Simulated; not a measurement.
# PdCoO2, r2SCAN: a self-consistent calculation at fixed positions

Program: an electronic-structure code (development build), plane waves with its own PAW datasets. The cell is strained, with displaced atoms. It was generated, and needn't be a real material.

## Input

Lengths are in Å, energies in eV and positions fractional. Keys for the starting density, mixing and convergence are left out.

```yaml
crystal:
  lattice:
    - [1.44113, 2.480543, -0.018634]
    - [-1.388958, 2.450421, -0.00105]
    - [-0.054227, -1.667463, 5.870773]
  atoms:
    - { symbol: Pd, position: [0.982896, 0.00989, 0.993355] }
    - { symbol: Co, position: [0.503956, 0.540649, 0.504708] }
    - { symbol: O, position: [0.150127, 0.071945, 0.33304] }
    - { symbol: O, position: [0.898705, 0.887476, 0.644644] }
kpoints:
  mp_grid: { grid: [7, 7, 3], shift: [0.5, 0.0, 0.5] }
magnetization:
  spin_polarized: false
scf:
  occupations: { method: cold, width: 0.071 }
  lower_state_search: "off"
hamiltonian:
  pseudopotentials: { kind: paw }
  xc: r2scan
basis:
  ecutwfc: 500
```

## Result

- Free energy: -13252.9860 eV per cell, -3313.2465 eV per atom (its zero depends on the PAW datasets)
- Energy extrapolated to zero smearing: -13252.9857 eV per cell
- Valence electrons: 47
- k-points at the start of the run: 74
- Spin: not polarised

Electrons near each atom are the smooth valence density's integral over a sphere (radii in Å: Pd 1.40, Co 1.39, O 0.95). The spheres may overlap, only waves up to 11 Å⁻¹ are summed, and the values aren't ionic charges.

| Atom | Electrons |
|---|---|
| Pd 1 | 17.40 |
| Co 2 | 18.42 |
| O 3 | 5.80 |
| O 4 | 5.86 |

Long-wave Fourier components of the smooth valence density, as its integral over the cell times exp(-iG·r), in electrons:

| h k l | d, Å | Re | Im |
|---|---|---|---|
| 0 0 1 | 5.864 | -5.73 | 0.67 |
| 0 0 2 | 2.932 | 20.5 | -0.21 |
| 1 0 0 | 2.447 | 3.61 | 0.49 |
| 1 1 -1 | 2.444 | 4.04 | 2.28 |
| 0 1 0 | 2.411 | 4.93 | 3.01 |
| 1 0 -1 | 2.393 | 21.7 | 0.33 |
| 1 1 0 | 2.369 | 21.1 | -2.62 |
| 0 1 -1 | 2.340 | 19.5 | -3.35 |
| 1 1 -2 | 2.158 | 11.7 | -1.48 |
| 1 0 1 | 2.144 | 11.7 | 1.21 |
| 0 1 1 | 2.134 | 11.9 | -4.21 |
| 1 0 -2 | 2.039 | -7.56 | 1.49 |
| 1 1 1 | 2.011 | -7.29 | 3.35 |
| 0 1 -2 | 1.994 | -6.95 | 0.84 |

This state isn't known to be the ground state.
